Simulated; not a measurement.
# KYbSe2, PBE: a self-consistent calculation at fixed positions

Program: an electronic-structure code (development build), plane waves with its own PAW datasets. The cell is strained, with displaced atoms. It was generated, and needn't be a real material.

## Input

Lengths are in Å, energies in eV and positions fractional. Keys for the starting density, mixing and convergence are left out.

```yaml
crystal:
  lattice:
    - [1.97921, 3.514088, 0.01668]
    - [-2.203293, 3.643462, 0.020826]
    - [-2.136227, 1.29746, 7.536892]
  atoms:
    - { symbol: K, position: [0.478916, 0.041292, 0.505448] }
    - { symbol: Yb, position: [0.975004, 0.909256, 0.983183], spin: 1.0 }
    - { symbol: Se, position: [0.289155, 0.454454, 0.819951] }
    - { symbol: Se, position: [0.731493, 0.572664, 0.222939] }
kpoints:
  mp_grid: { grid: [5, 5, 3], shift: [0.0, 0.5, 0.5] }
magnetization:
  spin_polarized: true
scf:
  occupations: { method: fermi_dirac }
hamiltonian:
  pseudopotentials: { kind: paw }
  xc: pbe
basis:
  ecutwfc: 420
```

## Result

- Free energy: -26275.8542 eV per cell, -6568.9636 eV per atom (its zero depends on the PAW datasets)
- Energy extrapolated to zero smearing: -26275.7499 eV per cell
- Valence electrons: 65
- k-points at the start of the run: 38
- Spin: collinear
- Total spin moment of the cell: about 0.7 μB

Electrons near each atom are the smooth valence density's integral over a sphere (radii in Å: K 1.40, Yb 1.40, Se 1.40). The spheres may overlap, only waves up to 11 Å⁻¹ are summed, and the values aren't ionic charges. The spin moments are the program's own, from other spheres that don't overlap.

| Atom | Electrons | Spin moment, μB |
|---|---|---|
| K 1 | 7.86 | 0.00 |
| Yb 2 | 22.22 | 0.48 |
| Se 3 | 15.27 | 0.03 |
| Se 4 | 15.09 | 0.07 |

Long-wave Fourier components of the smooth valence density, as the integral over the cell of the density times exp(-iG·r), in electrons:

| h k l | d, Å | Re | Im |
|---|---|---|---|
| 0 0 1 | 7.528 | 23.1 | 1.36 |
| 0 0 2 | 3.764 | 4.21 | 8.91 |
| 0 1 1 | 3.663 | 10.1 | 12.7 |
| 1 1 0 | 3.524 | 3.07 | 13.3 |
| 0 1 0 | 3.516 | -1.83 | 10.1 |
| 1 0 0 | 3.472 | 7.51 | 2.28 |
| 1 1 1 | 3.417 | -5.23 | 18.8 |
| 1 0 -1 | 3.350 | -0.36 | 0.20 |
| 0 1 2 | 3.109 | 37.2 | 2.51 |
| 1 1 -1 | 3.005 | 37.6 | 8.80 |
| 1 0 1 | 2.987 | 39.7 | 0.88 |
| 0 1 -1 | 2.856 | -3.72 | 7.61 |
| 1 1 2 | 2.817 | -3.15 | 17.2 |
| 1 0 -2 | 2.767 | 2.52 | -3.50 |

This state isn't known to be the ground state.
